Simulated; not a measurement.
# EuAg4In8, r2SCAN: a self-consistent calculation at fixed positions

Program: an electronic-structure code (development build), plane waves with its own PAW datasets. The cell is a slab in vacuum. It was generated, and needn't be a real material.

## Input

Lengths are in Å, energies in eV and positions fractional. Keys for the starting density, mixing and convergence are left out.

```yaml
crystal:
  lattice:
    - [7.338586, 0.0, 0.0]
    - [-1.080995, -7.260943, 0.0]
    - [0.0, 0.0, 21.08034558]
  atoms:
    - { symbol: Eu, position: [0.142539, 0.855904, 0.52328386] }
    - { symbol: Ag, position: [0.018658, 0.486055, 0.40499044] }
    - { symbol: Ag, position: [0.654753, 0.856755, 0.51664906] }
    - { symbol: Ag, position: [0.139306, 0.356514, 0.51777675] }
    - { symbol: Ag, position: [0.530301, 0.988795, 0.40508256] }
    - { symbol: In, position: [0.884011, 0.103825, 0.5967808] }
    - { symbol: In, position: [0.502421, 0.208335, 0.51950552] }
    - { symbol: In, position: [0.410081, 0.58742, 0.43771295] }
    - { symbol: In, position: [0.800064, 0.508973, 0.51966298] }
    - { symbol: In, position: [0.435857, 0.558908, 0.58792526] }
    - { symbol: In, position: [0.80475, 0.772207, 0.4032192] }
    - { symbol: In, position: [0.846888, 0.139558, 0.44765306] }
    - { symbol: In, position: [0.238283, 0.194456, 0.40614164] }
kpoints:
  mp_grid: { grid: [3, 3, 1], shift: [0.0, 0.0, 0.0] }
magnetization:
  spin_polarized: false
scf:
  occupations: { method: fermi_dirac }
hamiltonian:
  pseudopotentials: { kind: paw }
  xc: r2scan
efield:
  axis: 3
  dipole_correction: true
basis:
  ecutwfc: 500
```

## Result

- Free energy: -84080.0992 eV per cell, -6467.6999 eV per atom (its zero depends on the PAW datasets)
- Energy extrapolated to zero smearing: -84079.9522 eV per cell
- Valence electrons: 197
- k-points at the start of the run: 5
- Spin: not polarised

Electrons near each atom are the smooth valence density's integral over a sphere (radii in Å: Eu 1.40, Ag 1.40, In 1.40). The spheres may overlap, only waves up to 11 Å⁻¹ are summed, and the values aren't ionic charges.

| Atom | Electrons |
|---|---|
| Eu 1 | 14.68 |
| Ag 2 | 18.07 |
| Ag 3 | 18.20 |
| Ag 4 | 18.16 |
| Ag 5 | 18.14 |
| In 6 | 11.36 |
| In 7 | 11.49 |
| In 8 | 11.43 |
| In 9 | 11.50 |
| In 10 | 11.39 |
| In 11 | 11.50 |
| In 12 | 11.63 |
| In 13 | 11.46 |

Long-wave Fourier components of the smooth valence density, as its integral over the cell times exp(-iG·r), in electrons:

| h k l | d, Å | Re | Im |
|---|---|---|---|
| 0 0 1 | 21.080 | -177 | -21.0 |
| 0 0 2 | 10.540 | 126 | 32.2 |
| 0 1 0 | 7.261 | 2.15 | -4.29 |
| 1 0 0 | 7.259 | 2.44 | 7.72 |
| 0 0 3 | 7.027 | -62.4 | -28.5 |
| 0 1 1 | 6.865 | -0.21 | 1.83 |
| 0 1 -1 | 6.865 | -2.74 | 5.74 |
| 1 0 1 | 6.863 | -2.43 | -8.00 |
| 1 0 -1 | 6.863 | -1.40 | -5.43 |
| 0 1 2 | 5.979 | -1.55 | 0.80 |
| 0 1 -2 | 5.979 | 1.31 | -5.74 |
| 1 0 2 | 5.978 | 1.15 | 6.19 |
| 1 0 -2 | 5.978 | 0.29 | 2.24 |
| 1 -1 0 | 5.559 | -0.27 | 38.8 |

This state isn't known to be the ground state.
